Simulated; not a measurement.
# YF6Cr, PBE +U: a self-consistent calculation at fixed positions

Program: an electronic-structure code (development build), plane waves with its own PAW datasets. The cell is a known structure type with other elements put in, then strained and with its atoms displaced. It was generated, and needn't be a real material.

## Input

Lengths are in Å, energies in eV and positions fractional. Keys for the starting density, mixing and convergence are left out.

```yaml
crystal:
  lattice:
    - [3.511095, 2.036127, 2.275148]
    - [-3.503128, 2.027674, 2.270353]
    - [-0.003337, -4.058558, 2.268046]
  atoms:
    - { symbol: "Y", position: [0.491765, 0.500324, 0.508224] }
    - { symbol: F, position: [0.26392, 0.89135, 0.258808] }
    - { symbol: F, position: [0.26128, 0.271466, 0.893677] }
    - { symbol: F, position: [0.891654, 0.269517, 0.263652] }
    - { symbol: F, position: [0.748144, 0.115806, 0.7255] }
    - { symbol: F, position: [0.112296, 0.748792, 0.740368] }
    - { symbol: F, position: [0.745824, 0.727025, 0.113139] }
    - { symbol: Cr, position: [0.997849, 0.00841, 0.997515] }
kpoints:
  mp_grid: { grid: [4, 4, 4], shift: [0.0, 0.0, 0.5] }
magnetization:
  spin_polarized: true
scf:
  occupations: { method: fermi_dirac }
hamiltonian:
  pseudopotentials: { kind: paw }
  xc: pbe
  hubbard:
    projectors: all-electron-ortho-atomic
    sites: [{ species: Cr, l: d, u_eff: 6.3 }]
basis:
  ecutwfc: 420
```

## Result

- Free energy: -12079.8562 eV per cell, -1509.9820 eV per atom (its zero depends on the PAW datasets)
- Energy extrapolated to zero smearing: -12079.8562 eV per cell
- Valence electrons: 67
- k-points at the start of the run: 32
- Spin: collinear
- Total spin moment of the cell: about 3.0 μB

Electrons near each atom are the smooth valence density's integral over a sphere (radii in Å: Y 1.40, F 0.96, Cr 1.40). The spheres may overlap, only waves up to 11 Å⁻¹ are summed, and the values aren't ionic charges. The spin moments are the program's own, from other spheres that don't overlap.

| Atom | Electrons | Spin moment, μB |
|---|---|---|
| Y 1 | 8.34 | 0.01 |
| F 2 | 6.78 | 0.01 |
| F 3 | 6.79 | 0.01 |
| F 4 | 6.79 | 0.01 |
| F 5 | 6.80 | 0.01 |
| F 6 | 6.80 | 0.01 |
| F 7 | 6.77 | 0.01 |
| Cr 8 | 16.06 | 2.23 |

Eigenvalues of the Hubbard occupation matrices (spin up; spin down):

- Cr 8 3d: 0.25 0.26 0.98 0.98 0.98; 0.09 0.09 0.10 0.21 0.21

Long-wave Fourier components of the smooth valence density, as its integral over the cell times exp(-iG·r), in electrons:

| h k l | d, Å | Re | Im |
|---|---|---|---|
| 1 0 0 | 4.543 | 12.6 | -0.30 |
| 0 0 1 | 4.537 | 11.6 | 0.26 |
| 0 1 0 | 4.532 | 11.1 | -0.74 |
| 1 0 -1 | 3.518 | 11.4 | -0.41 |
| 0 1 -1 | 3.510 | 10.4 | -0.52 |
| 1 -1 0 | 3.507 | 11.4 | 0.42 |
| 1 1 0 | 2.975 | 16.6 | -0.76 |
| 1 0 1 | 2.972 | 16.3 | -0.29 |
| 0 1 1 | 2.970 | 15.3 | 0.21 |
| 1 1 -1 | 2.782 | 13.0 | -2.30 |
| 1 -1 -1 | 2.776 | 14.0 | -1.05 |
| 1 -1 1 | 2.774 | 12.8 | 0.38 |
| 2 0 0 | 2.271 | -5.22 | 1.62 |
| 1 1 1 | 2.271 | -19.7 | 0.87 |

This state isn't known to be the ground state.
